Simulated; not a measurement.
# Cs4Sn2As4, PBE: a self-consistent calculation at fixed positions

Program: an electronic-structure code (development build), plane waves with its own PAW datasets. The cell is strained, with displaced atoms. It was generated, and needn't be a real material.

## Input

Lengths are in Å, energies in eV and positions fractional. Keys for the starting density, mixing and convergence are left out.

```yaml
crystal:
  lattice:
    - [0.042679, 0.010412, 7.008126]
    - [7.363186, -3.822783, 3.543257]
    - [7.381075, 3.937583, -3.453289]
  atoms:
    - { symbol: Cs, position: [0.342869, 0.018108, 0.681221] }
    - { symbol: Cs, position: [0.670097, 0.018663, 0.32464] }
    - { symbol: Cs, position: [0.167213, 0.693732, 0.009326] }
    - { symbol: Cs, position: [0.834746, 0.331372, 0.962312] }
    - { symbol: Sn, position: [0.25354, 0.515374, 0.516456] }
    - { symbol: Sn, position: [0.729858, 0.507387, 0.46737] }
    - { symbol: As, position: [0.288269, 0.793381, 0.397196] }
    - { symbol: As, position: [0.688461, 0.214922, 0.566812] }
    - { symbol: As, position: [0.180019, 0.402883, 0.772559] }
    - { symbol: As, position: [0.816895, 0.591012, 0.218322] }
kpoints:
  mp_grid: { grid: [4, 3, 3], shift: [0.0, 0.5, 0.0] }
magnetization:
  spin_polarized: false
scf:
  occupations: { method: fermi_dirac }
  lower_state_search: "off"
hamiltonian:
  pseudopotentials: { kind: paw }
  xc: pbe
basis:
  ecutwfc: 420
```

## Result

- Free energy: -54159.8430 eV per cell, -5415.9843 eV per atom (its zero depends on the PAW datasets)
- Energy extrapolated to zero smearing: -54159.8398 eV per cell
- Valence electrons: 124
- k-points at the start of the run: 19
- Spin: not polarised

Electrons near each atom are the smooth valence density's integral over a sphere (radii in Å: Cs 1.40, Sn 1.40, As 1.40). The spheres may overlap, only waves up to 11 Å⁻¹ are summed, and the values aren't ionic charges.

| Atom | Electrons |
|---|---|
| Cs 1 | 6.70 |
| Cs 2 | 6.70 |
| Cs 3 | 6.69 |
| Cs 4 | 6.69 |
| Sn 5 | 12.28 |
| Sn 6 | 12.27 |
| As 7 | 14.03 |
| As 8 | 13.98 |
| As 9 | 14.02 |
| As 10 | 14.02 |

Long-wave Fourier components of the smooth valence density, as its integral over the cell times exp(-iG·r), in electrons:

| h k l | d, Å | Re | Im |
|---|---|---|---|
| 0 1 1 | 7.371 | 33.8 | 1.59 |
| 0 0 1 | 6.918 | -35.7 | -2.44 |
| 0 1 0 | 6.830 | -32.7 | -0.03 |
| 1 1 0 | 6.359 | 3.07 | 0.80 |
| 1 0 -1 | 6.299 | -3.03 | -1.03 |
| 1 0 0 | 5.211 | 1.01 | -0.34 |
| 1 1 -1 | 5.197 | -2.33 | 0.68 |
| 1 1 1 | 4.295 | -28.6 | -6.68 |
| 1 0 -2 | 4.250 | -18.9 | 2.80 |
| 1 2 0 | 4.244 | 24.8 | 4.72 |
| 1 -1 -1 | 4.217 | 31.5 | -1.33 |
| 0 1 2 | 4.183 | -20.2 | -1.51 |
| 0 2 1 | 4.124 | -27.0 | 3.48 |
| 1 2 1 | 4.047 | 2.29 | -2.83 |

This state isn't known to be the ground state.
